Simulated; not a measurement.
# Ce8O15C, r2SCAN: a self-consistent calculation at fixed positions

Program: an electronic-structure code (development build), plane waves with its own PAW datasets. The cell is a crystal's, with a point defect. It was generated, and needn't be a real material.

## Input

Lengths are in Å, energies in eV and positions fractional. Keys for the starting density, mixing and convergence are left out.

```yaml
crystal:
  lattice:
    - [0.0, 5.4684838, 5.4684838]
    - [5.4684838, 0.0, 5.4684838]
    - [5.4684838, 5.4684838, 0.0]
  atoms:
    - { symbol: Ce, position: [0.005053664, 0.005053664, 0.005053664] }
    - { symbol: Ce, position: [0.005053664, 0.005053664, 0.484839008] }
    - { symbol: Ce, position: [0.005053664, 0.484839008, 0.005053664] }
    - { symbol: Ce, position: [0.0, 0.5, 0.5] }
    - { symbol: Ce, position: [0.484839008, 0.005053664, 0.005053664] }
    - { symbol: Ce, position: [0.5, 0.0, 0.5] }
    - { symbol: Ce, position: [0.5, 0.5, 0.0] }
    - { symbol: Ce, position: [0.5, 0.5, 0.5] }
    - { symbol: O, position: [0.125, 0.125, 0.125] }
    - { symbol: O, position: [0.125, 0.125, 0.625] }
    - { symbol: O, position: [0.125, 0.625, 0.125] }
    - { symbol: O, position: [0.125, 0.625, 0.625] }
    - { symbol: O, position: [0.625, 0.125, 0.125] }
    - { symbol: O, position: [0.625, 0.125, 0.625] }
    - { symbol: O, position: [0.625, 0.625, 0.125] }
    - { symbol: O, position: [0.625, 0.625, 0.625] }
    - { symbol: O, position: [0.375, 0.375, 0.375] }
    - { symbol: O, position: [0.375, 0.375, 0.875] }
    - { symbol: O, position: [0.375, 0.875, 0.375] }
    - { symbol: O, position: [0.375, 0.875, 0.875] }
    - { symbol: O, position: [0.875, 0.375, 0.375] }
    - { symbol: O, position: [0.875, 0.375, 0.875] }
    - { symbol: O, position: [0.875, 0.875, 0.375] }
    - { symbol: C, position: [0.875, 0.875, 0.875], spin: 2.0 }
kpoints:
  mp_grid: { grid: [3, 3, 3], shift: [0.0, 0.0, 0.0] }
magnetization:
  spin_polarized: true
scf:
  occupations: { method: fermi_dirac }
hamiltonian:
  pseudopotentials: { kind: paw }
  xc: r2scan
basis:
  ecutwfc: 500
```

## Result

- Free energy: -61539.3624 eV per cell, -2564.1401 eV per atom (its zero depends on the PAW datasets)
- Energy extrapolated to zero smearing: -61539.2811 eV per cell
- Valence electrons: 190
- k-points at the start of the run: 14 (the crystal's symmetry wasn't imposed)
- Spin: collinear
- Total spin moment of the cell: about 2.0 μB

Electrons near each atom are the smooth valence density's integral over a sphere (radii in Å: Ce 1.40, O 0.95, C 1.06). The spheres may overlap, only waves up to 11 Å⁻¹ are summed, and the values aren't ionic charges. The spin moments are the program's own, from other spheres that don't overlap.

| Atom | Electrons | Spin moment, μB |
|---|---|---|
| Ce 1 | 9.40 | 0.04 |
| Ce 2 | 9.40 | 0.04 |
| Ce 3 | 9.41 | 0.04 |
| Ce 4 | 9.34 | -0.01 |
| Ce 5 | 9.42 | -0.05 |
| Ce 6 | 9.33 | 0.00 |
| Ce 7 | 9.33 | 0.00 |
| Ce 8 | 9.33 | 0.00 |
| O 9 | 5.80 | 0.02 |
| O 10 | 5.69 | 0.04 |
| O 11 | 5.69 | 0.04 |
| O 12 | 5.69 | 0.04 |
| O 13 | 5.69 | 0.04 |
| O 14 | 5.69 | 0.04 |
| O 15 | 5.69 | 0.04 |
| O 16 | 5.71 | 0.00 |
| O 17 | 5.71 | 0.01 |
| O 18 | 5.73 | 0.01 |
| O 19 | 5.73 | 0.01 |
| O 20 | 5.73 | 0.01 |
| O 21 | 5.73 | 0.01 |
| O 22 | 5.73 | 0.01 |
| O 23 | 5.73 | 0.01 |
| C 24 | 3.49 | 1.30 |

Long-wave Fourier components of the smooth valence density, as its integral over the cell times exp(-iG·r), in electrons:

| h k l | d, Å | Re | Im |
|---|---|---|---|
| 0 0 1 | 6.314 | -1.48 | -3.22 |
| 0 1 0 | 6.314 | -1.48 | -3.22 |
| 1 0 0 | 6.314 | -1.49 | -3.24 |
| 1 1 1 | 6.314 | 1.48 | -3.22 |
| 0 1 1 | 5.468 | 0.00 | -4.27 |
| 1 0 1 | 5.468 | 0.00 | -4.27 |
| 1 1 0 | 5.468 | 0.00 | -4.27 |
| 1 2 1 | 3.867 | 2.10 | 0.00 |
| 2 1 1 | 3.867 | 2.17 | 0.01 |
| 0 1 -1 | 3.867 | -2.10 | 0.00 |
| 1 0 -1 | 3.867 | -2.17 | -0.01 |
| 1 1 2 | 3.867 | 2.10 | 0.00 |
| 1 -1 0 | 3.867 | -2.17 | -0.01 |
| 0 1 2 | 3.298 | 1.50 | -1.91 |

This state isn't known to be the ground state. An open f shell has many self-consistent states, and a run often ends in a higher one.
